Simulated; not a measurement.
# Cr2Ca2F12, PBE: a self-consistent calculation at fixed positions

Program: an electronic-structure code (development build), plane waves with its own PAW datasets. The cell is disordered. It was generated, and needn't be a real material.

## Input

Lengths are in Å, energies in eV and positions fractional. Keys for the starting density, mixing and convergence are left out.

```yaml
crystal:
  lattice:
    - [7.419141, 0.43843, -1.113688]
    - [1.081421, 6.212427, -0.517224]
    - [-0.262319, 0.440301, 5.588958]
  atoms:
    - { symbol: Cr, position: [0.300057, 0.554537, 0.687803] }
    - { symbol: Cr, position: [0.646428, 0.085703, 0.401725] }
    - { symbol: Ca, position: [0.15907, 0.092411, 0.458318] }
    - { symbol: Ca, position: [0.013501, 0.62845, 0.114695] }
    - { symbol: F, position: [0.63434, 0.761164, 0.878452] }
    - { symbol: F, position: [0.386964, 0.649063, 0.285388] }
    - { symbol: F, position: [0.940389, 0.788193, 0.573022] }
    - { symbol: F, position: [0.513067, 0.792248, 0.543274] }
    - { symbol: F, position: [0.495963, 0.147152, 0.791149] }
    - { symbol: F, position: [0.502017, 0.411167, 0.103087] }
    - { symbol: F, position: [0.659546, 0.443303, 0.872534] }
    - { symbol: F, position: [0.925979, 0.311751, 0.780299] }
    - { symbol: F, position: [0.606162, 0.483301, 0.519144] }
    - { symbol: F, position: [0.775533, 0.367638, 0.213602] }
    - { symbol: F, position: [0.964701, 0.002804, 0.821568] }
    - { symbol: F, position: [0.855851, 0.520029, 0.507577] }
kpoints:
  mp_grid: { grid: [3, 3, 3], shift: [0.0, 0.0, 0.5] }
magnetization:
  spin_polarized: false
scf:
  occupations: { method: fermi_dirac }
  lower_state_search: "off"
hamiltonian:
  pseudopotentials: { kind: paw }
  xc: pbe
basis:
  ecutwfc: 420
```

## Result

- Free energy: -20059.9938 eV per cell, -1253.7496 eV per atom (its zero depends on the PAW datasets)
- Energy extrapolated to zero smearing: -20059.4170 eV per cell
- Valence electrons: 132
- k-points at the start of the run: 14
- Spin: not polarised

Electrons near each atom are the smooth valence density's integral over a sphere (radii in Å: Cr 1.40, Ca 1.40, F 0.96). The spheres may overlap, only waves up to 11 Å⁻¹ are summed, and the values aren't ionic charges.

| Atom | Electrons |
|---|---|
| Cr 1 | 12.46 |
| Cr 2 | 12.31 |
| Ca 3 | 8.17 |
| Ca 4 | 8.17 |
| F 5 | 6.51 |
| F 6 | 6.54 |
| F 7 | 6.57 |
| F 8 | 6.54 |
| F 9 | 6.54 |
| F 10 | 6.53 |
| F 11 | 6.44 |
| F 12 | 6.53 |
| F 13 | 6.51 |
| F 14 | 6.54 |
| F 15 | 6.56 |
| F 16 | 6.51 |

Long-wave Fourier components of the smooth valence density, as its integral over the cell times exp(-iG·r), in electrons:

| h k l | d, Å | Re | Im |
|---|---|---|---|
| 1 0 0 | 7.163 | -13.2 | 20.2 |
| 0 1 0 | 6.141 | -21.4 | 1.86 |
| 0 0 1 | 5.508 | -20.7 | 14.2 |
| 1 1 0 | 5.339 | 17.5 | 0.65 |
| 1 0 -1 | 4.838 | 0.86 | -1.07 |
| 1 -1 0 | 4.191 | -2.83 | -2.52 |
| 0 1 1 | 4.172 | -10.3 | -3.90 |
| 1 1 -1 | 4.071 | 1.95 | 4.55 |
| 0 1 -1 | 4.032 | -5.85 | -5.81 |
| 1 0 1 | 4.011 | 5.08 | 4.16 |
| 1 1 1 | 3.634 | 3.38 | 1.30 |
| 2 0 0 | 3.582 | 15.6 | -3.29 |
| 1 -1 -1 | 3.577 | 11.0 | -17.1 |
| 2 1 0 | 3.479 | 1.48 | -8.74 |

This state isn't known to be the ground state.
